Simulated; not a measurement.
# CsF6Bi, PBEsol: a self-consistent calculation at fixed positions

Program: an electronic-structure code (development build), plane waves with its own PAW datasets. The cell is strained, with displaced atoms. It was generated, and needn't be a real material.

## Input

Lengths are in Å, energies in eV and positions fractional. Keys for the starting density, mixing and convergence are left out.

```yaml
crystal:
  lattice:
    - [3.893027, 2.256289, 2.709883]
    - [-3.869192, 2.232298, 2.69553]
    - [-0.00886, -4.496526, 2.709288]
  atoms:
    - { symbol: Cs, position: [0.504152, 0.507943, 0.503447] }
    - { symbol: F, position: [0.719393, 0.796867, 0.096735] }
    - { symbol: F, position: [0.10232, 0.723598, 0.793891] }
    - { symbol: F, position: [0.792406, 0.106839, 0.709234] }
    - { symbol: F, position: [0.293411, 0.206278, 0.905065] }
    - { symbol: F, position: [0.898468, 0.297949, 0.193257] }
    - { symbol: F, position: [0.216972, 0.901371, 0.278226] }
    - { symbol: Bi, position: [0.996779, 0.985896, 0.985357] }
kpoints:
  mp_grid: { grid: [4, 4, 4], shift: [0.5, 0.0, 0.0] }
magnetization:
  spin_polarized: false
scf:
  occupations: { method: fermi_dirac, width: 0.0592 }
  lower_state_search: "off"
hamiltonian:
  pseudopotentials: { kind: paw }
  xc: pbesol
basis:
  ecutwfc: 420
```

## Result

- Free energy: -22630.0798 eV per cell, -2828.7600 eV per atom (its zero depends on the PAW datasets)
- Energy extrapolated to zero smearing: -22630.0798 eV per cell
- Valence electrons: 66
- k-points at the start of the run: 32
- Spin: not polarised

Electrons near each atom are the smooth valence density's integral over a sphere (radii in Å: Cs 1.40, F 0.96, Bi 1.40). The spheres may overlap, only waves up to 11 Å⁻¹ are summed, and the values aren't ionic charges.

| Atom | Electrons |
|---|---|
| Cs 1 | 6.69 |
| F 2 | 6.78 |
| F 3 | 6.84 |
| F 4 | 6.74 |
| F 5 | 6.72 |
| F 6 | 6.69 |
| F 7 | 6.73 |
| Bi 8 | 14.25 |

Long-wave Fourier components of the smooth valence density, as the integral over the cell of the density times exp(-iG·r), in electrons:

| h k l | d, Å | Re | Im |
|---|---|---|---|
| 1 0 0 | 5.193 | 15.9 | 0.38 |
| 0 0 1 | 5.190 | 17.3 | 1.10 |
| 0 1 0 | 5.160 | 16.4 | 1.10 |
| 1 0 -1 | 3.900 | 12.2 | -0.95 |
| 1 -1 0 | 3.881 | 10.5 | -1.44 |
| 0 1 -1 | 3.879 | 11.4 | -0.70 |
| 1 0 1 | 3.478 | 14.7 | 0.81 |
| 0 1 1 | 3.473 | 14.8 | 1.51 |
| 1 1 0 | 3.473 | 14.6 | 0.38 |
| 1 -1 -1 | 3.112 | 11.0 | -2.29 |
| 1 1 -1 | 3.110 | 11.3 | -0.95 |
| 1 -1 1 | 3.105 | 10.9 | -0.08 |
| 1 1 1 | 2.705 | -19.5 | 2.42 |
| 2 0 0 | 2.596 | -6.24 | 1.38 |

This state isn't known to be the ground state.
